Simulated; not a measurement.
# OCH3Cl, PBE: a self-consistent calculation at fixed positions

Program: an electronic-structure code (development build), plane waves with its own PAW datasets. The system is an isolated atom, molecule or cluster in a periodic box.

## Input

Lengths are in Å, energies in eV and positions fractional. Keys for the starting density, mixing and convergence are left out.

```yaml
crystal:
  lattice:
    - [10.51679, 0.0, 0.0]
    - [0.0, 10.117559, 0.0]
    - [0.0, 0.0, 10.770271]
  atoms:
    - { symbol: O, position: [0.388232399, 0.572576595, 0.536016859] }
    - { symbol: C, position: [0.466957, 0.502908859, 0.454586297] }
    - { symbol: H, position: [0.426483256, 0.545512575, 0.620904753] }
    - { symbol: H, position: [0.492014211, 0.403551744, 0.498353035] }
    - { symbol: Cl, position: [0.611767601, 0.596448256, 0.43278775] }
    - { symbol: H, position: [0.418827119, 0.480980579, 0.379095247] }
kpoints:
  mp_grid: { grid: [1, 1, 1], shift: [0.0, 0.0, 0.0] }
magnetization:
  spin_polarized: false
scf:
  occupations: { method: fermi_dirac }
  lower_state_search: "off"
hamiltonian:
  pseudopotentials: { kind: paw }
  xc: pbe
basis:
  ecutwfc: 420
```

## Result

- Free energy: -1945.2727 eV per cell, -324.2121 eV per atom (its zero depends on the PAW datasets)
- Energy extrapolated to zero smearing: -1945.2727 eV per cell
- Valence electrons: 20
- k-points at the start of the run: 1
- Spin: not polarised

Electrons near each atom are the smooth valence density's integral over a sphere (radii in Å: O 0.95, C 1.06, H 0.66, Cl 1.28). The spheres may overlap, only waves up to 11 Å⁻¹ are summed, and the values aren't ionic charges.

| Atom | Electrons |
|---|---|
| O 1 | 5.91 |
| C 2 | 4.74 |
| H 3 | 0.90 |
| H 4 | 0.83 |
| Cl 5 | 6.31 |
| H 6 | 1.03 |

Long-wave Fourier components of the smooth valence density, as its integral over the cell times exp(-iG·r), in electrons:

| h k l | d, Å | Re | Im |
|---|---|---|---|
| 0 0 1 | 10.770 | -17.8 | -2.57 |
| 1 0 0 | 10.517 | -15.8 | -1.16 |
| 0 1 0 | 10.118 | -17.0 | 6.17 |
| 1 0 1 | 7.524 | 16.4 | 3.38 |
| 1 0 -1 | 7.524 | 11.8 | -0.78 |
| 0 1 1 | 7.374 | 15.8 | -3.39 |
| 0 1 -1 | 7.374 | 14.5 | -7.54 |
| 1 1 0 | 7.291 | 12.9 | -2.87 |
| 1 -1 0 | 7.291 | 14.1 | 5.94 |
| 1 1 1 | 6.038 | -14.0 | 1.96 |
| 1 1 -1 | 6.038 | -9.44 | 2.69 |
| 1 -1 1 | 6.038 | -13.7 | -8.53 |
| 1 -1 -1 | 6.038 | -11.1 | -2.41 |
| 0 0 2 | 5.385 | 12.5 | 3.67 |

This state isn't known to be the ground state.
